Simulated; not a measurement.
# ZrCo3B2, LDA with spin-orbit coupling: a self-consistent calculation at fixed positions

Program: an electronic-structure code (development build), plane waves with its own PAW datasets. The cell is strained, with displaced atoms. It was generated, and needn't be a real material.

## Input

Lengths are in Å, energies in eV and positions fractional. Keys for the starting density, mixing and convergence are left out.

```yaml
crystal:
  lattice:
    - [2.439877, 4.232226, -0.00599]
    - [-2.444451, 4.234867, 0.003862]
    - [-0.006165, -0.000769, 3.059025]
  atoms:
    - { symbol: Zr, position: [0.979944, 0.002001, 0.996149] }
    - { symbol: Co, position: [0.510828, 0.502256, 0.491242], spin: 3, spin_axis: [-0.00202, -0.00025, 1.0] }
    - { symbol: Co, position: [0.505237, 0.991517, 0.498034], spin: 3, spin_axis: [-0.00202, -0.00025, 1.0] }
    - { symbol: Co, position: [0.986723, 0.505082, 0.500315], spin: 3, spin_axis: [-0.00202, -0.00025, 1.0] }
    - { symbol: B, position: [0.337462, 0.323243, 0.990156] }
    - { symbol: B, position: [0.668342, 0.661343, 0.009845] }
kpoints:
  mp_grid: { grid: [4, 4, 6], shift: [0.0, 0.5, 0.0] }
magnetization:
  noncollinear: true
  spin_orbit: true
scf:
  occupations: { method: fermi_dirac, width: 0.0142 }
hamiltonian:
  pseudopotentials: { kind: paw_fr }
  xc: lda
basis:
  ecutwfc: 420
```

## Result

- Free energy: -19570.5214 eV per cell, -3261.7536 eV per atom (its zero depends on the PAW datasets)
- Energy extrapolated to zero smearing: -19570.5200 eV per cell
- Valence electrons: 69
- k-points at the start of the run: 96
- Spin: spinor wavefunctions, with every site's spin moment under 0.01 μB

Electrons near each atom are the smooth valence density's integral over a sphere (radii in Å: Zr 1.40, Co 1.39, B 1.15). The spheres may overlap, only waves up to 11 Å⁻¹ are summed, and the values aren't ionic charges.

| Atom | Electrons |
|---|---|
| Zr 1 | 9.98 |
| Co 2 | 17.54 |
| Co 3 | 17.55 |
| Co 4 | 17.54 |
| B 5 | 2.99 |
| B 6 | 3.19 |

Long-wave Fourier components of the smooth valence density, as its integral over the cell times exp(-iG·r), in electrons:

| h k l | d, Å | Re | Im |
|---|---|---|---|
| 1 1 0 | 4.234 | -8.48 | -1.38 |
| 0 1 0 | 4.233 | -8.33 | 1.25 |
| 1 0 0 | 4.229 | -8.48 | 3.77 |
| 0 0 1 | 3.059 | -29.4 | -0.70 |
| 0 1 1 | 2.483 | 15.0 | -0.64 |
| 1 0 -1 | 2.483 | 14.7 | -2.38 |
| 1 1 -1 | 2.480 | 15.0 | 2.62 |
| 1 1 1 | 2.479 | 14.7 | 1.82 |
| 0 1 -1 | 2.475 | 14.7 | -1.80 |
| 1 0 1 | 2.474 | 14.9 | -0.59 |
| 1 2 0 | 2.445 | -4.90 | 1.09 |
| 2 1 0 | 2.443 | -4.85 | 1.12 |
| 1 -1 0 | 2.442 | -4.90 | -0.45 |
| 2 2 0 | 2.117 | 32.6 | 0.55 |

This state isn't known to be the ground state.
